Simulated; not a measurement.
# Pb6ZrV, a composed functional: a self-consistent calculation at fixed positions

Program: an electronic-structure code (development build), plane waves with its own PAW datasets. The cell is a known structure type with other elements put in, then strained and with its atoms displaced. It was generated, and needn't be a real material.

## Input

Lengths are in Å, energies in eV and positions fractional. Keys for the starting density, mixing and convergence are left out.

```yaml
crystal:
  lattice:
    - [0.0081, 5.426061, 5.425773]
    - [5.424479, -0.014613, 5.448486]
    - [5.417557, 5.441852, -0.007691]
  atoms:
    - { symbol: Pb, position: [0.243639, 0.751706, 0.247521] }
    - { symbol: Pb, position: [0.248031, 0.751291, 0.754683] }
    - { symbol: Pb, position: [0.75698, 0.243046, 0.757809] }
    - { symbol: Pb, position: [0.763721, 0.247589, 0.245124] }
    - { symbol: Pb, position: [0.245886, 0.246654, 0.753419] }
    - { symbol: Pb, position: [0.752113, 0.758238, 0.24743] }
    - { symbol: Zr, position: [0.996834, 0.006938, 0.997826] }
    - { symbol: V, position: [0.503354, 0.494878, 0.504306] }
kpoints:
  mp_grid: { grid: [3, 3, 3], shift: [0.0, 0.0, 0.0] }
magnetization:
  spin_polarized: false
scf:
  occupations: { method: fermi_dirac }
  lower_state_search: "off"
hamiltonian:
  pseudopotentials: { kind: paw }
  xc:
    exchange: { pbe: { weight: 1.0, kappa: 0.864, mu: 0.1383 } }
    correlation: lda
basis:
  ecutwfc: 420
```

## Result

- Free energy: -78261.8456 eV per cell, -9782.7307 eV per atom (its zero depends on the PAW datasets)
- Energy extrapolated to zero smearing: -78261.7531 eV per cell
- Valence electrons: 109
- k-points at the start of the run: 14
- Spin: not polarised

Electrons near each atom are the smooth valence density's integral over a sphere (radii in Å: Pb 1.40, Zr 1.40, V 1.40). The spheres may overlap, only waves up to 11 Å⁻¹ are summed, and the values aren't ionic charges.

| Atom | Electrons |
|---|---|
| Pb 1 | 12.06 |
| Pb 2 | 12.08 |
| Pb 3 | 12.12 |
| Pb 4 | 12.10 |
| Pb 5 | 12.10 |
| Pb 6 | 12.08 |
| Zr 7 | 10.60 |
| V 8 | 12.08 |

Long-wave Fourier components of the smooth valence density, as its integral over the cell times exp(-iG·r), in electrons:

| h k l | d, Å | Re | Im |
|---|---|---|---|
| 0 1 0 | 6.290 | 0.23 | -0.84 |
| 0 0 1 | 6.280 | 0.38 | 0.45 |
| 1 1 1 | 6.268 | 0.26 | 0.08 |
| 1 0 0 | 6.256 | 1.06 | 0.42 |
| 1 0 1 | 5.441 | 43.4 | -0.53 |
| 1 1 0 | 5.441 | 43.3 | -0.32 |
| 0 1 1 | 5.417 | 43.3 | -0.73 |
| 0 1 -1 | 3.858 | -0.98 | -0.19 |
| 1 2 1 | 3.844 | -0.98 | 1.05 |
| 1 1 2 | 3.839 | -0.96 | 0.28 |
| 1 -1 0 | 3.838 | -0.96 | 1.46 |
| 2 1 1 | 3.837 | -1.00 | -1.40 |
| 1 0 -1 | 3.833 | -0.94 | 0.91 |
| 1 2 0 | 3.287 | -3.99 | -0.77 |

This state isn't known to be the ground state.
